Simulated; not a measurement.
# Rb4Ga4H8, LDA: a self-consistent calculation at fixed positions

Program: an electronic-structure code (development build), plane waves with its own PAW datasets. The cell is disordered. It was generated, and needn't be a real material.

## Input

Lengths are in Å, energies in eV and positions fractional. Keys for the starting density, mixing and convergence are left out.

```yaml
crystal:
  lattice:
    - [6.211344, 0.419727, 1.01956]
    - [0.170762, 8.112433, 0.133148]
    - [-0.642239, -1.490209, 6.310813]
  atoms:
    - { symbol: Rb, position: [0.249933, 0.150285, 0.862048] }
    - { symbol: Rb, position: [0.034626, 0.368274, 0.428689] }
    - { symbol: Rb, position: [0.936866, 0.770081, 0.907404] }
    - { symbol: Rb, position: [0.498897, 0.657263, 0.49205] }
    - { symbol: Ga, position: [0.807217, 0.411811, 0.000868] }
    - { symbol: Ga, position: [0.366702, 0.548769, 0.006453] }
    - { symbol: Ga, position: [0.925239, 0.845743, 0.421448] }
    - { symbol: Ga, position: [0.741527, 0.160839, 0.687265] }
    - { symbol: H, position: [0.392885, 0.372837, 0.64556] }
    - { symbol: H, position: [0.443915, 0.335612, 0.216862] }
    - { symbol: H, position: [0.865252, 0.610706, 0.245675] }
    - { symbol: H, position: [0.63124, 0.98718, 0.836181] }
    - { symbol: H, position: [0.126299, 0.460615, 0.829502] }
    - { symbol: H, position: [0.420854, 0.188416, 0.331882] }
    - { symbol: H, position: [0.414873, 0.84032, 0.883743] }
    - { symbol: H, position: [0.634714, 0.310037, 0.329906] }
kpoints:
  mp_grid: { grid: [3, 3, 3], shift: [0.5, 0.5, 0.0] }
magnetization:
  spin_polarized: false
scf:
  occupations: { method: fermi_dirac }
  lower_state_search: "off"
hamiltonian:
  pseudopotentials: { kind: paw }
  xc: lda
basis:
  ecutwfc: 420
```

## Result

- Free energy: -27628.7987 eV per cell, -1726.7999 eV per atom (its zero depends on the PAW datasets)
- Energy extrapolated to zero smearing: -27628.6971 eV per cell
- Valence electrons: 96
- k-points at the start of the run: 14
- Spin: not polarised

Electrons near each atom are the smooth valence density's integral over a sphere (radii in Å: Rb 1.40, Ga 1.40, H 0.66). The spheres may overlap, only waves up to 11 Å⁻¹ are summed, and the values aren't ionic charges.

| Atom | Electrons |
|---|---|
| Rb 1 | 7.50 |
| Rb 2 | 7.50 |
| Rb 3 | 7.50 |
| Rb 4 | 7.49 |
| Ga 5 | 11.80 |
| Ga 6 | 11.71 |
| Ga 7 | 11.70 |
| Ga 8 | 11.79 |
| H 9 | 0.52 |
| H 10 | 0.49 |
| H 11 | 0.57 |
| H 12 | 0.55 |
| H 13 | 0.57 |
| H 14 | 0.49 |
| H 15 | 0.52 |
| H 16 | 0.50 |

Long-wave Fourier components of the smooth valence density, as its integral over the cell times exp(-iG·r), in electrons:

| h k l | d, Å | Re | Im |
|---|---|---|---|
| 0 1 0 | 7.885 | -13.9 | -2.90 |
| 0 0 1 | 6.350 | 6.00 | 10.3 |
| 1 0 0 | 6.269 | 9.25 | 12.8 |
| 0 1 -1 | 5.582 | -27.4 | -14.3 |
| 1 1 0 | 5.170 | 11.7 | 8.08 |
| 1 -1 0 | 4.681 | 3.53 | 3.69 |
| 1 0 1 | 4.615 | -9.81 | -11.0 |
| 0 1 1 | 4.487 | -6.30 | 4.61 |
| 1 0 -1 | 4.322 | -2.23 | -3.48 |
| 1 1 -1 | 4.199 | 4.75 | -11.1 |
| 1 -1 1 | 4.139 | -8.34 | -16.0 |
| 0 2 0 | 3.942 | -5.07 | 2.23 |
| 1 1 1 | 3.843 | 0.34 | -3.43 |
| 0 2 -1 | 3.738 | -0.17 | 1.14 |

This state isn't known to be the ground state.
